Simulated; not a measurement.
# Zn4Au4Eu4, r2SCAN: a self-consistent calculation at fixed positions

Program: an electronic-structure code (development build), plane waves with its own PAW datasets. The cell is a known structure type with other elements put in, then strained and with its atoms displaced. It was generated, and needn't be a real material.

## Input

Lengths are in Å, energies in eV and positions fractional. Keys for the starting density, mixing and convergence are left out.

```yaml
crystal:
  lattice:
    - [7.173678, 0.030242, 0.024164]
    - [0.018044, 4.34613, 0.025153]
    - [0.028112, 0.049045, 8.433105]
  atoms:
    - { symbol: Zn, position: [0.190376, 0.197535, 0.07506] }
    - { symbol: Zn, position: [0.361039, 0.730225, 0.565814] }
    - { symbol: Zn, position: [0.636681, 0.208992, 0.4281] }
    - { symbol: Zn, position: [0.864768, 0.75799, 0.940391] }
    - { symbol: Au, position: [0.257085, 0.270359, 0.371334] }
    - { symbol: Au, position: [0.275641, 0.801236, 0.867745] }
    - { symbol: Au, position: [0.762895, 0.244538, 0.11271] }
    - { symbol: Au, position: [0.746063, 0.739843, 0.603485] }
    - { symbol: Eu, position: [0.0376, 0.28315, 0.67742] }
    - { symbol: Eu, position: [0.467019, 0.720408, 0.176542] }
    - { symbol: Eu, position: [0.527087, 0.263962, 0.830075] }
    - { symbol: Eu, position: [0.956428, 0.787518, 0.32113] }
kpoints:
  mp_grid: { grid: [3, 4, 2], shift: [0.5, 0.0, 0.5] }
magnetization:
  spin_polarized: false
scf:
  occupations: { method: fermi_dirac, width: 0.0524 }
  lower_state_search: standard
hamiltonian:
  pseudopotentials: { kind: paw }
  xc: r2scan
basis:
  ecutwfc: 500
```

## Result

- Free energy: -101054.7019 eV per cell, -8421.2252 eV per atom (its zero depends on the PAW datasets)
- Energy extrapolated to zero smearing: -101054.6026 eV per cell
- Valence electrons: 192
- k-points at the start of the run: 12
- Spin: not polarised

Electrons near each atom are the smooth valence density's integral over a sphere (radii in Å: Zn 1.40, Au 1.40, Eu 1.40). The spheres may overlap, only waves up to 11 Å⁻¹ are summed, and the values aren't ionic charges.

| Atom | Electrons |
|---|---|
| Zn 1 | 11.33 |
| Zn 2 | 11.24 |
| Zn 3 | 11.25 |
| Zn 4 | 11.16 |
| Au 5 | 17.99 |
| Au 6 | 18.08 |
| Au 7 | 17.96 |
| Au 8 | 17.96 |
| Eu 9 | 14.70 |
| Eu 10 | 14.76 |
| Eu 11 | 14.77 |
| Eu 12 | 14.76 |

Long-wave Fourier components of the smooth valence density, as its integral over the cell times exp(-iG·r), in electrons:

| h k l | d, Å | Re | Im |
|---|---|---|---|
| 0 0 1 | 8.432 | -0.01 | -2.30 |
| 1 0 0 | 7.173 | -6.04 | -1.92 |
| 1 0 1 | 5.482 | 0.07 | -2.89 |
| 1 0 -1 | 5.446 | -3.63 | -0.56 |
| 0 1 0 | 4.346 | 4.35 | -0.13 |
| 0 0 2 | 4.216 | 0.90 | 0.29 |
| 0 1 1 | 3.881 | -6.48 | -5.80 |
| 0 1 -1 | 3.845 | 18.2 | -0.53 |
| 1 1 0 | 3.731 | -0.13 | -1.17 |
| 1 -1 0 | 3.703 | 6.75 | -1.21 |
| 1 0 2 | 3.646 | 21.2 | 3.94 |
| 1 0 -2 | 3.624 | -24.9 | 10.5 |
| 2 0 0 | 3.587 | -24.1 | 11.4 |
| 1 1 1 | 3.429 | 25.5 | -8.53 |

This state isn't known to be the ground state.
